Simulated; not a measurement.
# Zn2Te2N4H8, a composed functional: a self-consistent calculation at fixed positions

Program: an electronic-structure code (development build), plane waves with its own PAW datasets. The cell is strained, with displaced atoms. It was generated, and needn't be a real material.

## Input

Lengths are in Å, energies in eV and positions fractional. Keys for the starting density, mixing and convergence are left out.

```yaml
crystal:
  lattice:
    - [4.168915, -0.091809, 0.002491]
    - [-0.150159, 7.152902, -0.053966]
    - [-1.11483, -0.031736, 7.039004]
  atoms:
    - { symbol: Zn, position: [0.768884, 0.957445, 0.552864] }
    - { symbol: Zn, position: [0.233244, 0.456312, 0.45016] }
    - { symbol: Te, position: [0.790516, 0.327965, 0.630293] }
    - { symbol: Te, position: [0.219094, 0.82695, 0.372667] }
    - { symbol: "N", position: [0.826083, 0.835018, 0.813398] }
    - { symbol: "N", position: [0.165385, 0.336242, 0.186574] }
    - { symbol: H, position: [0.814594, 0.688695, 0.806617] }
    - { symbol: H, position: [0.188638, 0.189266, 0.195981] }
    - { symbol: H, position: [0.054468, 0.866029, 0.881944] }
    - { symbol: H, position: [0.942507, 0.364394, 0.115637] }
    - { symbol: "N", position: [0.602287, 0.906889, 0.931468] }
    - { symbol: "N", position: [0.386446, 0.403368, 0.065573] }
    - { symbol: H, position: [0.603764, 0.038375, 0.919072] }
    - { symbol: H, position: [0.397651, 0.538981, 0.081576] }
    - { symbol: H, position: [0.755783, 0.882568, 0.056879] }
    - { symbol: H, position: [0.244434, 0.381416, 0.942399] }
kpoints:
  mp_grid: { grid: [5, 3, 3], shift: [0.0, 0.5, 0.0] }
magnetization:
  spin_polarized: false
scf:
  occupations: { method: fermi_dirac }
  lower_state_search: "off"
hamiltonian:
  pseudopotentials: { kind: paw }
  xc: { exchange: rpw86, correlation: none }
basis:
  ecutwfc: 420
```

## Result

- Free energy: -22180.9284 eV per cell, -1386.3080 eV per atom (its zero depends on the PAW datasets)
- Energy extrapolated to zero smearing: -22180.9284 eV per cell
- Valence electrons: 84
- k-points at the start of the run: 23
- Spin: not polarised

Electrons near each atom are the smooth valence density's integral over a sphere (radii in Å: Zn 1.40, Te 1.40, N 1.02, H 0.66). The spheres may overlap, only waves up to 11 Å⁻¹ are summed, and the values aren't ionic charges.

| Atom | Electrons |
|---|---|
| Zn 1 | 11.41 |
| Zn 2 | 11.41 |
| Te 3 | 14.23 |
| Te 4 | 14.23 |
| N 5 | 5.48 |
| N 6 | 5.51 |
| H 7 | 0.92 |
| H 8 | 0.89 |
| H 9 | 0.98 |
| H 10 | 0.98 |
| N 11 | 5.50 |
| N 12 | 5.57 |
| H 13 | 1.12 |
| H 14 | 1.06 |
| H 15 | 0.96 |
| H 16 | 1.05 |

Long-wave Fourier components of the smooth valence density, as its integral over the cell times exp(-iG·r), in electrons:

| h k l | d, Å | Re | Im |
|---|---|---|---|
| 0 1 0 | 7.147 | -0.03 | -0.10 |
| 0 0 1 | 7.039 | -23.7 | 0.47 |
| 0 1 -1 | 5.054 | -4.45 | -5.17 |
| 0 1 1 | 4.977 | 4.42 | 4.80 |
| 1 0 0 | 4.115 | 5.70 | -0.28 |
| 1 0 -1 | 3.822 | 21.4 | -0.16 |
| 1 -1 0 | 3.637 | -4.69 | 16.7 |
| 0 2 0 | 3.574 | 2.86 | 42.4 |
| 0 0 2 | 3.519 | 14.2 | -0.16 |
| 1 1 0 | 3.499 | 3.58 | 15.1 |
| 1 -1 -1 | 3.418 | 13.3 | -2.85 |
| 1 0 1 | 3.333 | -37.2 | 0.43 |
| 1 1 -1 | 3.325 | -12.9 | -2.29 |
| 0 2 -1 | 3.207 | -4.52 | -10.3 |

This state isn't known to be the ground state.
